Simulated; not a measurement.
# N4H8OsSb2, r2SCAN: a self-consistent calculation at fixed positions

Program: an electronic-structure code (development build), plane waves with its own PAW datasets. The cell is a slab in vacuum. It was generated, and needn't be a real material.

## Input

Lengths are in Å, energies in eV and positions fractional. Keys for the starting density, mixing and convergence are left out.

```yaml
crystal:
  lattice:
    - [7.938202, 0.0, 0.0]
    - [-0.11281, 4.217987, 0.0]
    - [0.0, 0.0, 11.808431]
  atoms:
    - { symbol: "N", position: [0.683628, 0.693983, 0.107807] }
    - { symbol: "N", position: [0.692322, 0.421277, 0.03966] }
    - { symbol: "N", position: [0.100188, 0.407879, 0.045348] }
    - { symbol: "N", position: [0.104224, 0.681127, 0.115038] }
    - { symbol: H, position: [0.727416, 0.616779, 0.194473] }
    - { symbol: H, position: [0.220739, 0.736187, 0.340002] }
    - { symbol: H, position: [0.563385, 0.725759, 0.334505] }
    - { symbol: H, position: [0.076634, 0.585271, 0.202841] }
    - { symbol: Os, position: [0.911935, 0.049485, 0.088379] }
    - { symbol: Sb, position: [0.900862, 0.200673, 0.290328] }
    - { symbol: Sb, position: [0.387165, 0.163765, 0.244349] }
    - { symbol: H, position: [0.562672, 0.764669, 0.114012] }
    - { symbol: H, position: [0.567126, 0.301146, 0.048659] }
    - { symbol: H, position: [0.215137, 0.296183, 0.046712] }
    - { symbol: H, position: [0.221692, 0.783591, 0.114298] }
kpoints:
  mp_grid: { grid: [3, 4, 1], shift: [0.0, 0.0, 0.0] }
magnetization:
  spin_polarized: false
scf:
  occupations: { method: fermi_dirac }
  lower_state_search: "off"
hamiltonian:
  pseudopotentials: { kind: paw }
  xc: r2scan
basis:
  ecutwfc: 500
```

## Result

- Free energy: -26052.6061 eV per cell, -1736.8404 eV per atom (its zero depends on the PAW datasets)
- Energy extrapolated to zero smearing: -26052.5472 eV per cell
- Valence electrons: 74
- k-points at the start of the run: 7
- Spin: not polarised

Electrons near each atom are the smooth valence density's integral over a sphere (radii in Å: N 1.02, H 0.66, Os 1.40, Sb 1.40). The spheres may overlap, only waves up to 11 Å⁻¹ are summed, and the values aren't ionic charges.

| Atom | Electrons |
|---|---|
| N 1 | 5.45 |
| N 2 | 5.14 |
| N 3 | 5.27 |
| N 4 | 5.45 |
| H 5 | 0.80 |
| H 6 | 0.48 |
| H 7 | 0.47 |
| H 8 | 0.80 |
| Os 9 | 14.65 |
| Sb 10 | 13.02 |
| Sb 11 | 12.79 |
| H 12 | 0.97 |
| H 13 | 0.83 |
| H 14 | 0.93 |
| H 15 | 0.97 |

Long-wave Fourier components of the smooth valence density, as its integral over the cell times exp(-iG·r), in electrons:

| h k l | d, Å | Re | Im |
|---|---|---|---|
| 0 0 1 | 11.808 | 29.6 | -50.4 |
| 1 0 0 | 7.935 | 15.8 | 8.73 |
| 1 0 1 | 6.586 | 13.3 | -1.42 |
| 1 0 -1 | 6.586 | 6.63 | 14.5 |
| 0 0 2 | 5.904 | -9.05 | -22.3 |
| 1 0 2 | 4.737 | 10.1 | -1.25 |
| 1 0 -2 | 4.737 | 2.20 | 13.1 |
| 0 1 0 | 4.218 | 8.50 | -18.0 |
| 0 1 1 | 3.972 | -15.6 | -9.76 |
| 0 1 -1 | 3.972 | 13.6 | 9.58 |
| 2 0 0 | 3.968 | 5.90 | 14.3 |
| 0 0 3 | 3.936 | 6.95 | -6.84 |
| 1 -1 0 | 3.767 | 3.64 | 6.38 |
| 2 0 1 | 3.761 | 17.1 | -11.6 |

This state isn't known to be the ground state.
